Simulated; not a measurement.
# O3PbTi, HSE06: a self-consistent calculation at fixed positions

Program: an electronic-structure code (development build), plane waves with its own PAW datasets. The cell matches entry 1521255 of the Crystallography Open Database, at 1.000 times its volume per atom.

## Input

Lengths are in Å, energies in eV and positions fractional. Keys for the starting density, mixing and convergence are left out.

```yaml
crystal:
  lattice:
    - [3.9039, 0.0, 0.0]
    - [0.0, 3.9039, 0.0]
    - [0.0, 0.0, 4.1348]
  atoms:
    - { symbol: O, position: [0.5, 0.0, 0.613] }
    - { symbol: O, position: [0.0, 0.5, 0.613] }
    - { symbol: O, position: [0.5, 0.5, 0.1339] }
    - { symbol: Pb, position: [0.0, 0.0, 0.0] }
    - { symbol: Ti, position: [0.5, 0.5, 0.5281], spin: 1.0 }
kpoints:
  mp_grid: { grid: [3, 3, 3], shift: [0, 0, 0] }
magnetization:
  spin_polarized: true
scf:
  occupations: { method: cold, width: 0.0115 }
hamiltonian:
  pseudopotentials: { kind: paw }
  xc: hse06
basis:
  ecutwfc: 420
```

## Result

The hybrid ran on the mesh above. Its free energy and density were then corrected to a 5×5×4 mesh, by adding the change that a PBE run showed between the two meshes.

- Free energy: -16114.7071 eV per cell, -3222.9414 eV per atom (its zero depends on the PAW datasets)
- Valence electrons: 44
- k-points at the start of the run: 6
- Spin: collinear, with every site's spin moment under 0.01 μB

Electrons near each atom are the smooth valence density's integral over a sphere (radii in Å: O 0.95, Pb 1.40, Ti 1.40). The spheres may overlap, only waves up to 11 Å⁻¹ are summed, and the values aren't ionic charges.

| Atom | Electrons |
|---|---|
| O 1 | 5.75 |
| O 2 | 5.75 |
| O 3 | 5.85 |
| Pb 4 | 11.80 |
| Ti 5 | 12.46 |

Long-wave Fourier components of the smooth valence density, as its integral over the cell times exp(-iG·r), in electrons:

| h k l | d, Å | Re | Im |
|---|---|---|---|
| 0 0 1 | 4.135 | -3.50 | 4.42 |
| 0 1 0 | 3.904 | -4.31 | 0.00 |
| 1 0 0 | 3.904 | -4.31 | 0.00 |
| 0 1 1 | 2.839 | 10.9 | 2.04 |
| 0 1 -1 | 2.839 | 10.9 | -2.04 |
| 1 0 1 | 2.839 | 10.9 | 2.04 |
| 1 0 -1 | 2.839 | 10.9 | -2.04 |
| 1 1 0 | 2.760 | 9.18 | 0.00 |
| 1 -1 0 | 2.760 | 9.18 | 0.00 |
| 1 1 1 | 2.296 | 7.77 | -6.52 |
| 1 1 -1 | 2.296 | 7.77 | 6.52 |
| 1 -1 1 | 2.296 | 7.77 | -6.52 |
| 1 -1 -1 | 2.296 | 7.77 | 6.52 |
| 0 0 2 | 2.067 | 9.73 | -11.2 |

This state isn't known to be the ground state. A hybrid can settle in a wrong state on a partly filled d or f shell, so these values are doubtful.
